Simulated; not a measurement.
# Sn4Rh4Lu4, r2SCAN: a self-consistent calculation at fixed positions

Program: an electronic-structure code (development build), plane waves with its own PAW datasets. The cell is a known structure type with other elements put in, then strained and with its atoms displaced. It was generated, and needn't be a real material.

## Input

Lengths are in Å, energies in eV and positions fractional. Keys for the starting density, mixing and convergence are left out.

```yaml
crystal:
  lattice:
    - [7.094002, 0.087116, 0.029811]
    - [0.054525, 4.431676, 0.032667]
    - [0.033161, 0.058059, 8.150621]
  atoms:
    - { symbol: Sn, position: [0.775199, 0.238216, 0.608539] }
    - { symbol: Sn, position: [0.72429, 0.777622, 0.10448] }
    - { symbol: Sn, position: [0.321632, 0.295756, 0.878523] }
    - { symbol: Sn, position: [0.209004, 0.746499, 0.390529] }
    - { symbol: Rh, position: [0.151324, 0.235854, 0.545208] }
    - { symbol: Rh, position: [0.340513, 0.756977, 0.060336] }
    - { symbol: Rh, position: [0.670201, 0.275789, 0.947706] }
    - { symbol: Rh, position: [0.816604, 0.790437, 0.418364] }
    - { symbol: Lu, position: [0.503646, 0.257076, 0.291146] }
    - { symbol: Lu, position: [0.012497, 0.779889, 0.786373] }
    - { symbol: Lu, position: [0.993363, 0.231286, 0.179241] }
    - { symbol: Lu, position: [0.497947, 0.756628, 0.699732] }
kpoints:
  mp_grid: { grid: [3, 4, 3], shift: [0.0, 0.5, 0.5] }
magnetization:
  spin_polarized: false
scf:
  occupations: { method: cold, width: 0.013 }
  lower_state_search: "off"
hamiltonian:
  pseudopotentials: { kind: paw }
  xc: r2scan
basis:
  ecutwfc: 500
```

## Result

- Free energy: -108799.5126 eV per cell, -9066.6260 eV per atom (its zero depends on the PAW datasets)
- Energy extrapolated to zero smearing: -108799.5126 eV per cell
- Valence electrons: 224
- k-points at the start of the run: 18
- Spin: not polarised

Electrons near each atom are the smooth valence density's integral over a sphere (radii in Å: Sn 1.40, Rh 1.40, Lu 1.40). The spheres may overlap, only waves up to 11 Å⁻¹ are summed, and the values aren't ionic charges.

| Atom | Electrons |
|---|---|
| Sn 1 | 12.50 |
| Sn 2 | 12.60 |
| Sn 3 | 12.56 |
| Sn 4 | 12.49 |
| Rh 5 | 16.31 |
| Rh 6 | 16.28 |
| Rh 7 | 16.41 |
| Rh 8 | 16.30 |
| Lu 9 | 22.79 |
| Lu 10 | 22.76 |
| Lu 11 | 22.81 |
| Lu 12 | 22.85 |

Long-wave Fourier components of the smooth valence density, as its integral over the cell times exp(-iG·r), in electrons:

| h k l | d, Å | Re | Im |
|---|---|---|---|
| 0 0 1 | 8.150 | 2.37 | -1.86 |
| 1 0 0 | 7.092 | -2.89 | 2.83 |
| 1 0 1 | 5.371 | -5.31 | 0.60 |
| 1 0 -1 | 5.329 | -13.9 | 2.83 |
| 0 1 0 | 4.430 | 8.63 | -0.17 |
| 0 0 2 | 4.075 | -18.6 | -5.10 |
| 0 1 1 | 3.916 | -34.6 | -4.27 |
| 0 1 -1 | 3.869 | 25.2 | -1.31 |
| 1 1 0 | 3.800 | 13.9 | 4.65 |
| 1 -1 0 | 3.717 | 5.22 | 4.52 |
| 2 0 0 | 3.546 | 19.0 | -0.77 |
| 1 0 2 | 3.546 | 9.81 | -3.67 |
| 1 0 -2 | 3.521 | -5.38 | 6.04 |
| 1 1 1 | 3.466 | 14.5 | 2.28 |

This state isn't known to be the ground state.
